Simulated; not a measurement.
# SrSi2, r2SCAN: a self-consistent calculation at fixed positions

Program: an electronic-structure code (development build), plane waves with its own PAW datasets. The cell is a known structure type with other elements put in, at an estimated volume. It was generated, and needn't be a real material.

## Input

Lengths are in Å, energies in eV and positions fractional. Keys for the starting density, mixing and convergence are left out.

```yaml
crystal:
  lattice:
    - [0.0, 3.152216, 3.152216]
    - [3.152216, 0.0, 3.152216]
    - [3.152216, 3.152216, 0.0]
  atoms:
    - { symbol: Sr, position: [0.0, 0.0, 0.0] }
    - { symbol: Si, position: [0.25, 0.25, 0.25] }
    - { symbol: Si, position: [0.75, 0.75, 0.75] }
kpoints:
  mp_grid: { grid: [5, 5, 5], shift: [0.0, 0.0, 0.0] }
magnetization:
  spin_polarized: false
scf:
  occupations: { method: cold, width: 0.0499 }
  lower_state_search: "off"
hamiltonian:
  pseudopotentials: { kind: paw }
  xc: r2scan
basis:
  ecutwfc: 500
```

## Result

- Free energy: -4830.0855 eV per cell, -1610.0285 eV per atom (its zero depends on the PAW datasets)
- Energy extrapolated to zero smearing: -4830.0843 eV per cell
- Valence electrons: 18
- k-points at the start of the run: 10
- Spin: not polarised

Electrons near each atom are the smooth valence density's integral over a sphere (radii in Å: Sr 1.40, Si 1.40). The spheres may overlap, only waves up to 11 Å⁻¹ are summed, and the values aren't ionic charges.

| Atom | Electrons |
|---|---|
| Sr 1 | 8.55 |
| Si 2 | 3.15 |
| Si 3 | 3.15 |

Long-wave Fourier components of the smooth valence density, as the integral over the cell of the density times exp(-iG·r), in electrons:

| h k l | d, Å | Re | Im |
|---|---|---|---|
| 0 0 1 | 3.640 | 5.69 | 0.00 |
| 0 1 0 | 3.640 | 5.69 | 0.00 |
| 1 0 0 | 3.640 | 5.69 | 0.00 |
| 1 1 1 | 3.640 | 5.69 | 0.00 |
| 0 1 1 | 3.152 | 2.57 | 0.00 |
| 1 0 1 | 3.152 | 2.57 | 0.00 |
| 1 1 0 | 3.152 | 2.57 | 0.00 |
| 0 1 -1 | 2.229 | 3.32 | 0.00 |
| 1 0 -1 | 2.229 | 3.32 | 0.00 |
| 1 1 2 | 2.229 | 3.32 | 0.00 |
| 1 2 1 | 2.229 | 3.32 | 0.00 |
| 1 -1 0 | 2.229 | 3.32 | 0.00 |
| 2 1 1 | 2.229 | 3.32 | 0.00 |
| 0 1 2 | 1.901 | 2.00 | 0.00 |

This state isn't known to be the ground state.
